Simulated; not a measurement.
# Ca4Ti2Cl8, r2SCAN: a self-consistent calculation at fixed positions

Program: an electronic-structure code (development build), plane waves with its own PAW datasets. The cell is a known structure type with other elements put in, at an estimated volume. It was generated, and needn't be a real material.

## Input

Lengths are in Å, energies in eV and positions fractional. Keys for the starting density, mixing and convergence are left out.

```yaml
crystal:
  lattice:
    - [-8.047201, 0.0, 0.0]
    - [3.682194, -4.073725, 5.496651]
    - [-3.682194, 4.073725, 5.496651]
  atoms:
    - { symbol: Ca, position: [0.75, 0.812, 0.812] }
    - { symbol: Ca, position: [0.25, 0.188, 0.188] }
    - { symbol: Ca, position: [0.0, 0.5, 0.5] }
    - { symbol: Ca, position: [0.5, 0.5, 0.5] }
    - { symbol: Ti, position: [0.5, 0.0, 0.5] }
    - { symbol: Ti, position: [0.0, 0.5, 0.0] }
    - { symbol: Cl, position: [0.9982, 0.2613, 0.7533] }
    - { symbol: Cl, position: [0.5018, 0.7533, 0.2613] }
    - { symbol: Cl, position: [0.0018, 0.7387, 0.2467] }
    - { symbol: Cl, position: [0.4982, 0.2467, 0.7387] }
    - { symbol: Cl, position: [0.0023, 0.266, 0.25] }
    - { symbol: Cl, position: [0.4977, 0.25, 0.266] }
    - { symbol: Cl, position: [0.9977, 0.734, 0.75] }
    - { symbol: Cl, position: [0.5023, 0.75, 0.734] }
kpoints:
  mp_grid: { grid: [3, 3, 3], shift: [0.5, 0.0, 0.0] }
magnetization:
  spin_polarized: false
scf:
  occupations: { method: fermi_dirac }
  lower_state_search: "off"
hamiltonian:
  pseudopotentials: { kind: paw }
  xc: r2scan
basis:
  ecutwfc: 500
```

## Result

- Free energy: -20981.6430 eV per cell, -1498.6888 eV per atom (its zero depends on the PAW datasets)
- Energy extrapolated to zero smearing: -20981.3848 eV per cell
- Valence electrons: 120
- k-points at the start of the run: 10
- Spin: not polarised

Electrons near each atom are the smooth valence density's integral over a sphere (radii in Å: Ca 1.40, Ti 1.40, Cl 1.28). The spheres may overlap, only waves up to 11 Å⁻¹ are summed, and the values aren't ionic charges.

| Atom | Electrons |
|---|---|
| Ca 1 | 8.97 |
| Ca 2 | 8.97 |
| Ca 3 | 8.49 |
| Ca 4 | 8.49 |
| Ti 5 | 10.62 |
| Ti 6 | 10.62 |
| Cl 7 | 6.26 |
| Cl 8 | 6.26 |
| Cl 9 | 6.26 |
| Cl 10 | 6.26 |
| Cl 11 | 6.42 |
| Cl 12 | 6.42 |
| Cl 13 | 6.42 |
| Cl 14 | 6.42 |

Long-wave Fourier components of the smooth valence density, as its integral over the cell times exp(-iG·r), in electrons:

| h k l | d, Å | Re | Im |
|---|---|---|---|
| 0 0 1 | 6.546 | -12.3 | 0.00 |
| 0 1 0 | 6.546 | -12.3 | 0.00 |
| 1 0 1 | 6.479 | 7.33 | 0.00 |
| 1 -1 0 | 6.479 | -7.33 | 0.00 |
| 0 1 1 | 5.497 | -15.5 | 0.00 |
| 0 1 -1 | 4.074 | 9.75 | 0.00 |
| 1 1 1 | 4.044 | -9.59 | 0.00 |
| 1 -1 -1 | 4.044 | 9.59 | 0.00 |
| 2 -1 1 | 4.010 | -17.7 | 0.00 |
| 1 0 2 | 3.885 | -9.68 | 0.00 |
| 1 -2 0 | 3.885 | 9.68 | 0.00 |
| 1 0 -1 | 3.558 | 30.3 | 0.00 |
| 1 1 0 | 3.558 | -30.3 | 0.00 |
| 2 0 1 | 3.526 | -19.2 | 0.00 |

This state isn't known to be the ground state.
